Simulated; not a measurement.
# K2RuO2, LDA: a self-consistent calculation at fixed positions

Program: an electronic-structure code (development build), plane waves with its own PAW datasets. The cell is a known structure type with other elements put in, at an estimated volume. It was generated, and needn't be a real material.

## Input

Lengths are in Å, energies in eV and positions fractional. Keys for the starting density, mixing and convergence are left out.

```yaml
crystal:
  lattice:
    - [0.0, 4.035207, 0.0]
    - [4.035207, 0.0, 0.0]
    - [2.017604, 2.017604, -6.553026]
  atoms:
    - { symbol: K, position: [0.6574, 0.6574, 0.6852] }
    - { symbol: K, position: [0.3426, 0.3426, 0.3148] }
    - { symbol: Ru, position: [0.0, 0.0, 0.0] }
    - { symbol: O, position: [0.8686, 0.8686, 0.2628] }
    - { symbol: O, position: [0.1314, 0.1314, 0.7372] }
kpoints:
  mp_grid: { grid: [5, 5, 3], shift: [0.0, 0.0, 0.5] }
magnetization:
  spin_polarized: false
scf:
  occupations: { method: fermi_dirac, width: 0.0333 }
  lower_state_search: "off"
hamiltonian:
  pseudopotentials: { kind: paw }
  xc: lda
basis:
  ecutwfc: 420
```

## Result

- Free energy: -9860.2602 eV per cell, -1972.0520 eV per atom (its zero depends on the PAW datasets)
- Energy extrapolated to zero smearing: -9860.2477 eV per cell
- Valence electrons: 46
- k-points at the start of the run: 24
- Spin: not polarised

Electrons near each atom are the smooth valence density's integral over a sphere (radii in Å: K 1.40, Ru 1.40, O 0.95). The spheres may overlap, only waves up to 11 Å⁻¹ are summed, and the values aren't ionic charges.

| Atom | Electrons |
|---|---|
| K 1 | 7.85 |
| K 2 | 7.85 |
| Ru 3 | 16.10 |
| O 4 | 5.70 |
| O 5 | 5.70 |

Long-wave Fourier components of the smooth valence density, as its integral over the cell times exp(-iG·r), in electrons:

| h k l | d, Å | Re | Im |
|---|---|---|---|
| 0 0 1 | 6.553 | 7.41 | 0.00 |
| 0 1 0 | 3.857 | 11.6 | 0.00 |
| 0 1 1 | 3.857 | 11.6 | 0.00 |
| 1 0 0 | 3.857 | 11.6 | 0.00 |
| 1 0 1 | 3.857 | 11.6 | 0.00 |
| 0 0 2 | 3.276 | -6.17 | 0.00 |
| 0 1 2 | 2.964 | 12.3 | 0.00 |
| 0 1 -1 | 2.964 | 12.3 | 0.00 |
| 1 0 2 | 2.964 | 12.3 | 0.00 |
| 1 0 -1 | 2.964 | 12.3 | 0.00 |
| 1 1 1 | 2.853 | 27.2 | 0.00 |
| 1 -1 0 | 2.853 | 27.2 | 0.00 |
| 1 1 0 | 2.616 | 3.94 | 0.00 |
| 1 1 2 | 2.616 | 3.94 | 0.00 |

This state isn't known to be the ground state.
